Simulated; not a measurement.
# Ga2, r2SCAN: a self-consistent calculation at fixed positions

Program: an electronic-structure code (development build), plane waves with its own PAW datasets. The system is an isolated atom, molecule or cluster in a periodic box.

## Input

Lengths are in Å, energies in eV and positions fractional. Keys for the starting density, mixing and convergence are left out.

```yaml
crystal:
  lattice:
    - [12.516741, 0.0, 0.0]
    - [0.0, 10.515065, 0.0]
    - [0.0, 0.0, 12.495964]
  atoms:
    - { symbol: Ga, position: [0.1621, 0.828659, 0.597689] }
    - { symbol: Ga, position: [0.058453, 0.660586, 0.7039] }
kpoints:
  mp_grid: { grid: [1, 1, 1], shift: [0.0, 0.0, 0.0] }
magnetization:
  spin_polarized: false
scf:
  occupations: { method: fermi_dirac, width: 0.0283 }
  lower_state_search: "off"
hamiltonian:
  pseudopotentials: { kind: paw }
  xc: r2scan
basis:
  ecutwfc: 500
```

## Result

- Free energy: -7575.6721 eV per cell, -3787.8360 eV per atom (its zero depends on the PAW datasets)
- Energy extrapolated to zero smearing: -7575.6300 eV per cell
- Valence electrons: 26
- k-points at the start of the run: 1
- Spin: not polarised

Electrons near each atom are the smooth valence density's integral over a sphere (radii in Å: Ga 1.40). The spheres may overlap, only waves up to 11 Å⁻¹ are summed, and the values aren't ionic charges.

| Atom | Electrons |
|---|---|
| Ga 1 | 11.63 |
| Ga 2 | 11.63 |

Long-wave Fourier components of the smooth valence density, as its integral over the cell times exp(-iG·r), in electrons:

| h k l | d, Å | Re | Im |
|---|---|---|---|
| 1 0 0 | 12.517 | 18.4 | -15.3 |
| 0 0 1 | 12.496 | -13.9 | 19.3 |
| 0 1 0 | 10.515 | -0.73 | 21.6 |
| 1 0 1 | 8.843 | 1.70 | 24.4 |
| 1 0 -1 | 8.843 | -18.8 | -4.89 |
| 1 1 0 | 8.051 | 9.72 | 12.6 |
| 1 -1 0 | 8.051 | -15.9 | -17.9 |
| 0 1 1 | 8.046 | -18.9 | -14.6 |
| 0 1 -1 | 8.046 | 13.1 | -8.76 |
| 1 1 1 | 6.768 | -20.4 | 0.73 |
| 1 1 -1 | 6.768 | 2.50 | -8.43 |
| 1 -1 1 | 6.768 | 20.2 | -2.10 |
| 1 -1 -1 | 6.768 | -5.19 | 23.1 |
| 2 0 0 | 6.258 | 3.41 | -18.2 |

This state isn't known to be the ground state.
